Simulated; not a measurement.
# Tb2Ni2Mg3, a composed functional: a self-consistent calculation at fixed positions

Program: an electronic-structure code (development build), plane waves with its own PAW datasets. The cell is strained, with displaced atoms. It was generated, and needn't be a real material.

## Input

Lengths are in Å, energies in eV and positions fractional. Keys for the starting density, mixing and convergence are left out.

```yaml
crystal:
  lattice:
    - [4.043092, 0.002926, -0.092081]
    - [2.01375, -10.314477, 0.018495]
    - [0.084664, 0.022269, -3.680462]
  atoms:
    - { symbol: Tb, position: [0.183165, 0.642044, 0.008675] }
    - { symbol: Tb, position: [0.803811, 0.351722, 0.966479] }
    - { symbol: Ni, position: [0.237131, 0.444753, 0.562373] }
    - { symbol: Ni, position: [0.774295, 0.574948, 0.477966] }
    - { symbol: Mg, position: [0.365757, 0.141383, 0.471976] }
    - { symbol: Mg, position: [0.594316, 0.824077, 0.476316] }
    - { symbol: Mg, position: [0.010151, 0.006548, 0.00267] }
kpoints:
  mp_grid: { grid: [5, 2, 5], shift: [0.5, 0.5, 0.5] }
magnetization:
  spin_polarized: false
scf:
  occupations: { method: fermi_dirac }
  lower_state_search: "off"
hamiltonian:
  pseudopotentials: { kind: paw }
  xc: { exchange: { rpw86: 0.62, pbe: 0.38 }, correlation: pbe }
basis:
  ecutwfc: 420
```

## Result

- Free energy: -37461.1279 eV per cell, -5351.5897 eV per atom (its zero depends on the PAW datasets)
- Energy extrapolated to zero smearing: -37460.2857 eV per cell
- Valence electrons: 104
- k-points at the start of the run: 25
- Spin: not polarised

Electrons near each atom are the smooth valence density's integral over a sphere (radii in Å: Tb 1.40, Ni 1.38, Mg 1.40). The spheres may overlap, only waves up to 11 Å⁻¹ are summed, and the values aren't ionic charges.

| Atom | Electrons |
|---|---|
| Tb 1 | 17.05 |
| Tb 2 | 16.94 |
| Ni 3 | 17.88 |
| Ni 4 | 17.91 |
| Mg 5 | 8.89 |
| Mg 6 | 8.94 |
| Mg 7 | 8.85 |

Long-wave Fourier components of the smooth valence density, as its integral over the cell times exp(-iG·r), in electrons:

| h k l | d, Å | Re | Im |
|---|---|---|---|
| 0 1 0 | 10.315 | -34.3 | 2.30 |
| 0 2 0 | 5.158 | 15.9 | -5.33 |
| 1 0 0 | 3.965 | 9.93 | -1.73 |
| 1 1 0 | 3.964 | -8.11 | -2.03 |
| 0 0 1 | 3.677 | -9.63 | 3.07 |
| 1 -1 0 | 3.485 | -6.66 | -0.44 |
| 1 2 0 | 3.482 | 0.99 | -8.39 |
| 0 1 -1 | 3.477 | 3.89 | 2.79 |
| 0 1 1 | 3.450 | 14.9 | -9.35 |
| 0 3 0 | 3.438 | 7.30 | -2.52 |
| 0 2 -1 | 3.012 | -2.44 | -0.08 |
| 0 2 1 | 2.977 | -18.7 | 6.13 |
| 1 -2 0 | 2.888 | 20.6 | -2.53 |
| 1 3 0 | 2.885 | 5.39 | 9.95 |

This state isn't known to be the ground state.
